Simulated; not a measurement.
# LiCdP, a composed functional: a self-consistent calculation at fixed positions

Program: an electronic-structure code (development build), plane waves with its own PAW datasets. The cell is a known structure type with other elements put in, at an estimated volume. It was generated, and needn't be a real material.

## Input

Lengths are in Å, energies in eV and positions fractional. Keys for the starting density, mixing and convergence are left out.

```yaml
crystal:
  lattice:
    - [0.0, 3.109068, 3.109068]
    - [3.109068, 0.0, 3.109068]
    - [3.109068, 3.109068, 0.0]
  atoms:
    - { symbol: Li, position: [0.75, 0.75, 0.75] }
    - { symbol: Cd, position: [0.25, 0.25, 0.25] }
    - { symbol: P, position: [0.0, 0.0, 0.0] }
kpoints:
  mp_grid: { grid: [5, 5, 5], shift: [0.0, 0.0, 0.0] }
magnetization:
  spin_polarized: false
scf:
  occupations: { method: fermi_dirac }
  lower_state_search: "off"
hamiltonian:
  pseudopotentials: { kind: paw }
  xc: { exchange: { pbe: 0.76, rpbe: 0.24 }, correlation: pbe }
basis:
  ecutwfc: 420
```

## Result

- Free energy: -9219.1660 eV per cell, -3073.0553 eV per atom (its zero depends on the PAW datasets)
- Energy extrapolated to zero smearing: -9219.1651 eV per cell
- Valence electrons: 28
- k-points at the start of the run: 10
- Spin: not polarised

Electrons near each atom are the smooth valence density's integral over a sphere (radii in Å: Li 1.40, Cd 1.40, P 1.39). The spheres may overlap, only waves up to 11 Å⁻¹ are summed, and the values aren't ionic charges.

| Atom | Electrons |
|---|---|
| Li 1 | 2.65 |
| Cd 2 | 18.74 |
| P 3 | 4.47 |

Long-wave Fourier components of the smooth valence density, as its integral over the cell times exp(-iG·r), in electrons:

| h k l | d, Å | Re | Im |
|---|---|---|---|
| 0 0 1 | 3.590 | 2.54 | -12.9 |
| 0 1 0 | 3.590 | 2.54 | -12.9 |
| 1 0 0 | 3.590 | 2.54 | -12.9 |
| 1 1 1 | 3.590 | 2.54 | 12.9 |
| 0 1 1 | 3.109 | -13.7 | 0.00 |
| 1 0 1 | 3.109 | -13.7 | 0.00 |
| 1 1 0 | 3.109 | -13.7 | 0.00 |
| 1 2 1 | 2.198 | 12.4 | 0.00 |
| 2 1 1 | 2.198 | 12.4 | 0.00 |
| 0 1 -1 | 2.198 | 12.4 | 0.00 |
| 1 0 -1 | 2.198 | 12.4 | 0.00 |
| 1 1 2 | 2.198 | 12.4 | 0.00 |
| 1 -1 0 | 2.198 | 12.4 | 0.00 |
| 0 1 2 | 1.875 | 0.08 | 7.06 |

This state isn't known to be the ground state.
